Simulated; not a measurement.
# RuTbO2, r2SCAN: a self-consistent calculation at fixed positions

Program: an electronic-structure code (development build), plane waves with its own PAW datasets. The cell is a known structure type with other elements put in, at an estimated volume. It was generated, and needn't be a real material.

## Input

Lengths are in Å, energies in eV and positions fractional. Keys for the starting density, mixing and convergence are left out.

```yaml
crystal:
  lattice:
    - [1.585211, 2.745666, 0.0]
    - [-1.585211, 2.745666, 0.0]
    - [0.0, -1.83044, 5.77452]
  atoms:
    - { symbol: Ru, position: [0.5, 0.5, 0.5] }
    - { symbol: Tb, position: [0.0, 0.0, 0.0] }
    - { symbol: O, position: [0.235, 0.235, 0.705] }
    - { symbol: O, position: [0.765, 0.765, 0.295] }
kpoints:
  mp_grid: { grid: [7, 7, 3], shift: [0.0, 0.0, 0.5] }
magnetization:
  spin_polarized: false
scf:
  occupations: { method: fermi_dirac }
  lower_state_search: standard
hamiltonian:
  pseudopotentials: { kind: paw }
  xc: r2scan
basis:
  ecutwfc: 500
```

## Result

- Free energy: -16979.8785 eV per cell, -4244.9696 eV per atom (its zero depends on the PAW datasets)
- Energy extrapolated to zero smearing: -16979.7992 eV per cell
- Valence electrons: 47
- k-points at the start of the run: 44
- Spin: not polarised

Electrons near each atom are the smooth valence density's integral over a sphere (radii in Å: Ru 1.40, Tb 1.40, O 0.95). The spheres may overlap, only waves up to 11 Å⁻¹ are summed, and the values aren't ionic charges.

| Atom | Electrons |
|---|---|
| Ru 1 | 15.11 |
| Tb 2 | 17.03 |
| O 3 | 5.70 |
| O 4 | 5.70 |

Long-wave Fourier components of the smooth valence density, as its integral over the cell times exp(-iG·r), in electrons:

| h k l | d, Å | Re | Im |
|---|---|---|---|
| 0 0 1 | 5.774 | -0.69 | 0.00 |
| 0 0 2 | 2.887 | 13.3 | 0.00 |
| 0 1 0 | 2.712 | 2.73 | 0.00 |
| 1 0 0 | 2.712 | 2.73 | 0.00 |
| 1 1 -1 | 2.712 | 2.73 | 0.00 |
| 0 1 -1 | 2.617 | 10.9 | 0.00 |
| 1 0 -1 | 2.617 | 10.9 | 0.00 |
| 1 1 0 | 2.617 | 10.9 | 0.00 |
| 0 1 1 | 2.319 | 23.2 | 0.00 |
| 1 0 1 | 2.319 | 23.2 | 0.00 |
| 1 1 -2 | 2.319 | 23.2 | 0.00 |
| 0 1 -2 | 2.152 | 4.84 | 0.00 |
| 1 0 -2 | 2.152 | 4.84 | 0.00 |
| 1 1 1 | 2.152 | 4.85 | 0.00 |

This state isn't known to be the ground state.
